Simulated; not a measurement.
# SmN, LDA +U with spin-orbit coupling: a self-consistent calculation at fixed positions

Program: an electronic-structure code (development build), plane waves with its own PAW datasets. The cell is a known structure type with other elements put in, at an estimated volume. It was generated, and needn't be a real material.

## Input

Lengths are in Å, energies in eV and positions fractional. Keys for the starting density, mixing and convergence are left out.

```yaml
crystal:
  lattice:
    - [0.0, 2.50328211, 2.50328211]
    - [2.50328211, 0.0, 2.50328211]
    - [2.50328211, 2.50328211, 0.0]
  atoms:
    - { symbol: Sm, position: [0.0, 0.0, 0.0] }
    - { symbol: "N", position: [0.5, 0.5, 0.5] }
kpoints:
  mp_grid: { grid: [6, 6, 6], shift: [0.0, 0.0, 0.0] }
magnetization:
  noncollinear: true
  spin_orbit: true
scf:
  occupations: { method: fermi_dirac, width: 0.0835 }
hamiltonian:
  pseudopotentials: { kind: paw_fr }
  xc: lda
  hubbard:
    projectors: all-electron-ortho-atomic
    sites: [{ species: Sm, l: f, u_eff: 7.02 }]
basis:
  ecutwfc: 420
```

## Result

- Free energy: -8427.6786 eV per cell, -4213.8393 eV per atom (its zero depends on the PAW datasets)
- Energy extrapolated to zero smearing: -8427.6404 eV per cell
- Valence electrons: 21
- k-points at the start of the run: 112 (the crystal's symmetry wasn't imposed)
- Spin: spinor wavefunctions, with every site's spin moment under 0.01 μB

Electrons near each atom are the smooth valence density's integral over a sphere (radii in Å: Sm 1.40, N 1.02). The spheres may overlap, only waves up to 11 Å⁻¹ are summed, and the values aren't ionic charges.

| Atom | Electrons |
|---|---|
| Sm 1 | 13.81 |
| N 2 | 4.75 |

Eigenvalues of the Hubbard occupation matrices (spin and orbital together):

- Sm 1 4f: 0.00 0.00 0.01 0.01 0.01 0.01 0.01 0.01 0.65 0.65 0.99 0.99 0.99 0.99

Long-wave Fourier components of the smooth valence density, as its integral over the cell times exp(-iG·r), in electrons:

| h k l | d, Å | Re | Im |
|---|---|---|---|
| 0 0 1 | 2.890 | 5.00 | 0.00 |
| 0 1 0 | 2.890 | 5.00 | 0.00 |
| 1 0 0 | 2.890 | 5.00 | 0.00 |
| 1 1 1 | 2.890 | 4.98 | 0.00 |
| 0 1 1 | 2.503 | 10.0 | 0.00 |
| 1 0 1 | 2.503 | 10.0 | 0.00 |
| 1 1 0 | 2.503 | 10.0 | 0.00 |
| 0 1 -1 | 1.770 | 5.50 | 0.00 |
| 1 0 -1 | 1.770 | 5.50 | 0.00 |
| 1 1 2 | 1.770 | 5.50 | 0.00 |
| 1 2 1 | 1.770 | 5.50 | 0.00 |
| 1 -1 0 | 1.770 | 5.50 | 0.00 |
| 2 1 1 | 1.770 | 5.50 | 0.00 |
| 0 1 2 | 1.510 | 1.67 | 0.00 |

A later search on this cell and these settings reached a state 2180 meV per atom lower, so the state above isn't the ground state. An open f shell has many self-consistent states, and a run often ends in a higher one.
